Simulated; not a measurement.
# HoGa, r2SCAN: a self-consistent calculation at fixed positions

Program: an electronic-structure code (development build), plane waves with its own PAW datasets. The cell is a known structure type with other elements put in, then strained and with its atoms displaced. It was generated, and needn't be a real material.

## Input

Lengths are in Å, energies in eV and positions fractional. Keys for the starting density, mixing and convergence are left out.

```yaml
crystal:
  lattice:
    - [0.005925, 2.80293, 2.838307]
    - [2.734247, -0.014056, 2.858288]
    - [2.629991, 2.718655, 0.0902]
  atoms:
    - { symbol: Ho, position: [0.03243, 0.948487, 0.037625] }
    - { symbol: Ga, position: [0.468107, 0.453193, 0.561465] }
kpoints:
  mp_grid: { grid: [6, 6, 6], shift: [0.0, 0.0, 0.5] }
magnetization:
  spin_polarized: false
scf:
  occupations: { method: fermi_dirac }
  lower_state_search: standard
hamiltonian:
  pseudopotentials: { kind: paw }
  xc: r2scan
basis:
  ecutwfc: 500
```

## Result

- Free energy: -15118.0009 eV per cell, -7559.0004 eV per atom (its zero depends on the PAW datasets)
- Energy extrapolated to zero smearing: -15117.8182 eV per cell
- Valence electrons: 34
- k-points at the start of the run: 108
- Spin: not polarised

Electrons near each atom are the smooth valence density's integral over a sphere (radii in Å: Ho 1.40, Ga 1.40). The spheres may overlap, only waves up to 11 Å⁻¹ are summed, and the values aren't ionic charges.

| Atom | Electrons |
|---|---|
| Ho 1 | 19.11 |
| Ga 2 | 12.31 |

Long-wave Fourier components of the smooth valence density, as its integral over the cell times exp(-iG·r), in electrons:

| h k l | d, Å | Re | Im |
|---|---|---|---|
| 0 1 0 | 3.228 | 4.40 | 1.78 |
| 1 1 1 | 3.202 | 4.66 | -2.68 |
| 1 0 0 | 3.194 | 4.58 | -4.77 |
| 0 0 1 | 3.066 | 4.79 | 0.27 |
| 1 1 0 | 2.801 | 20.4 | 5.71 |
| 1 0 1 | 2.766 | 20.0 | -6.98 |
| 0 1 1 | 2.676 | 20.8 | 0.28 |
| 2 1 1 | 1.994 | 15.4 | -0.89 |
| 1 2 1 | 1.976 | 15.3 | 4.56 |
| 1 -1 0 | 1.960 | 14.7 | -5.26 |
| 0 1 -1 | 1.942 | 12.9 | 9.07 |
| 1 0 -1 | 1.897 | 14.3 | 3.96 |
| 1 1 2 | 1.889 | 14.6 | -4.83 |
| 2 2 1 | 1.706 | 2.59 | -3.39 |

This state isn't known to be the ground state.
